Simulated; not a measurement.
# Ge2Br6, PBE: a self-consistent calculation at fixed positions

Program: an electronic-structure code (development build), plane waves with its own PAW datasets. The cell is a known structure type with other elements put in, at an estimated volume. It was generated, and needn't be a real material.

## Input

Lengths are in Å, energies in eV and positions fractional. Keys for the starting density, mixing and convergence are left out.

```yaml
crystal:
  lattice:
    - [3.280281, 5.670672, 0.0]
    - [3.280281, -5.670672, 0.0]
    - [2.149071, 0.0, -6.065089]
  atoms:
    - { symbol: Ge, position: [0.16643, 0.83357, 0.5] }
    - { symbol: Ge, position: [0.83357, 0.16643, 0.5] }
    - { symbol: Br, position: [0.57835, 0.93139, 0.2605] }
    - { symbol: Br, position: [0.06861, 0.42165, 0.7395] }
    - { symbol: Br, position: [0.42165, 0.06861, 0.7395] }
    - { symbol: Br, position: [0.93139, 0.57835, 0.2605] }
    - { symbol: Br, position: [0.77688, 0.77688, 0.74341] }
    - { symbol: Br, position: [0.22312, 0.22312, 0.25659] }
kpoints:
  mp_grid: { grid: [4, 4, 3], shift: [0.0, 0.0, 0.0] }
magnetization:
  spin_polarized: false
scf:
  occupations: { method: fermi_dirac }
  lower_state_search: "off"
hamiltonian:
  pseudopotentials: { kind: paw }
  xc: pbe
basis:
  ecutwfc: 420
```

## Result

- Free energy: -25292.2715 eV per cell, -3161.5339 eV per atom (its zero depends on the PAW datasets)
- Energy extrapolated to zero smearing: -25292.1694 eV per cell
- Valence electrons: 70
- k-points at the start of the run: 17
- Spin: not polarised

Electrons near each atom are the smooth valence density's integral over a sphere (radii in Å: Ge 1.40, Br 1.40). The spheres may overlap, only waves up to 11 Å⁻¹ are summed, and the values aren't ionic charges.

| Atom | Electrons |
|---|---|
| Ge 1 | 12.80 |
| Ge 2 | 12.80 |
| Br 3 | 6.09 |
| Br 4 | 6.09 |
| Br 5 | 6.09 |
| Br 6 | 6.09 |
| Br 7 | 6.08 |
| Br 8 | 6.08 |

Long-wave Fourier components of the smooth valence density, as its integral over the cell times exp(-iG·r), in electrons:

| h k l | d, Å | Re | Im |
|---|---|---|---|
| 0 0 1 | 6.065 | -26.7 | 0.00 |
| 1 -1 0 | 5.671 | -14.3 | 0.00 |
| 0 1 0 | 5.429 | 14.1 | 0.00 |
| 1 0 0 | 5.429 | 14.1 | 0.00 |
| 0 1 1 | 4.806 | -12.6 | 0.00 |
| 1 0 1 | 4.806 | -12.6 | 0.00 |
| 1 -1 1 | 4.142 | 11.3 | 0.00 |
| 1 -1 -1 | 4.142 | 11.3 | 0.00 |
| 0 1 -1 | 3.560 | -9.70 | 0.00 |
| 1 0 -1 | 3.560 | -9.70 | 0.00 |
| 1 -2 0 | 3.225 | -19.1 | 0.00 |
| 2 -1 0 | 3.225 | -19.1 | 0.00 |
| 1 1 1 | 3.225 | -20.0 | 0.00 |
| 1 1 0 | 3.092 | 1.86 | 0.00 |

This state isn't known to be the ground state.
